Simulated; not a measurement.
# Mo2Br8O2, PBE: a self-consistent calculation at fixed positions

Program: an electronic-structure code (development build), plane waves with its own PAW datasets. The cell is a known structure type with other elements put in, then strained and with its atoms displaced. It was generated, and needn't be a real material.

## Input

Lengths are in Å, energies in eV and positions fractional. Keys for the starting density, mixing and convergence are left out.

```yaml
crystal:
  lattice:
    - [6.64592, -0.061254, -0.139397]
    - [-0.173656, 7.574485, 0.032471]
    - [-2.470743, -1.913763, 7.248194]
  atoms:
    - { symbol: Mo, position: [0.070497, 0.2651, 0.213526] }
    - { symbol: Mo, position: [0.926606, 0.733399, 0.798844] }
    - { symbol: Br, position: [0.378116, 0.270842, 0.521452] }
    - { symbol: Br, position: [0.624986, 0.735955, 0.483727] }
    - { symbol: Br, position: [0.815585, 0.113456, 0.333916] }
    - { symbol: Br, position: [0.176979, 0.87986, 0.664417] }
    - { symbol: O, position: [0.001596, 0.516266, 0.277835] }
    - { symbol: O, position: [0.99136, 0.481808, 0.719553] }
    - { symbol: Br, position: [0.803062, 0.133537, 0.884053] }
    - { symbol: Br, position: [0.186986, 0.857702, 0.106355] }
    - { symbol: Br, position: [0.340932, 0.318246, 0.068828] }
    - { symbol: Br, position: [0.66272, 0.687355, 0.933813] }
kpoints:
  mp_grid: { grid: [3, 3, 3], shift: [0.0, 0.5, 0.0] }
magnetization:
  spin_polarized: false
scf:
  occupations: { method: fermi_dirac }
  lower_state_search: "off"
hamiltonian:
  pseudopotentials: { kind: paw }
  xc: pbe
basis:
  ecutwfc: 420
```

## Result

- Free energy: -33313.8212 eV per cell, -2776.1518 eV per atom (its zero depends on the PAW datasets)
- Energy extrapolated to zero smearing: -33313.7957 eV per cell
- Valence electrons: 96
- k-points at the start of the run: 14
- Spin: not polarised

Electrons near each atom are the smooth valence density's integral over a sphere (radii in Å: Mo 1.40, Br 1.40, O 0.95). The spheres may overlap, only waves up to 11 Å⁻¹ are summed, and the values aren't ionic charges.

| Atom | Electrons |
|---|---|
| Mo 1 | 12.39 |
| Mo 2 | 12.49 |
| Br 3 | 5.97 |
| Br 4 | 5.97 |
| Br 5 | 5.97 |
| Br 6 | 5.97 |
| O 7 | 5.37 |
| O 8 | 5.37 |
| Br 9 | 6.02 |
| Br 10 | 6.08 |
| Br 11 | 6.00 |
| Br 12 | 6.06 |

Long-wave Fourier components of the smooth valence density, as its integral over the cell times exp(-iG·r), in electrons:

| h k l | d, Å | Re | Im |
|---|---|---|---|
| 0 1 0 | 7.319 | -3.30 | 0.42 |
| 0 0 1 | 7.202 | 6.32 | 0.12 |
| 1 0 0 | 6.231 | 27.1 | 0.83 |
| 0 1 -1 | 5.953 | 24.8 | 0.88 |
| 1 0 -1 | 5.816 | 17.3 | 0.52 |
| 1 -1 0 | 5.048 | 6.71 | -0.01 |
| 1 1 -1 | 4.784 | 14.4 | 0.83 |
| 0 1 1 | 4.580 | -21.8 | 1.13 |
| 1 1 0 | 4.490 | -14.8 | 0.81 |
| 1 -1 -1 | 4.353 | -17.0 | -0.78 |
| 1 0 1 | 4.066 | -3.77 | 0.02 |
| 1 -1 1 | 3.945 | 21.2 | -0.84 |
| 1 0 -2 | 3.728 | -8.88 | -1.18 |
| 0 2 -1 | 3.664 | -6.78 | -0.33 |

This state isn't known to be the ground state.
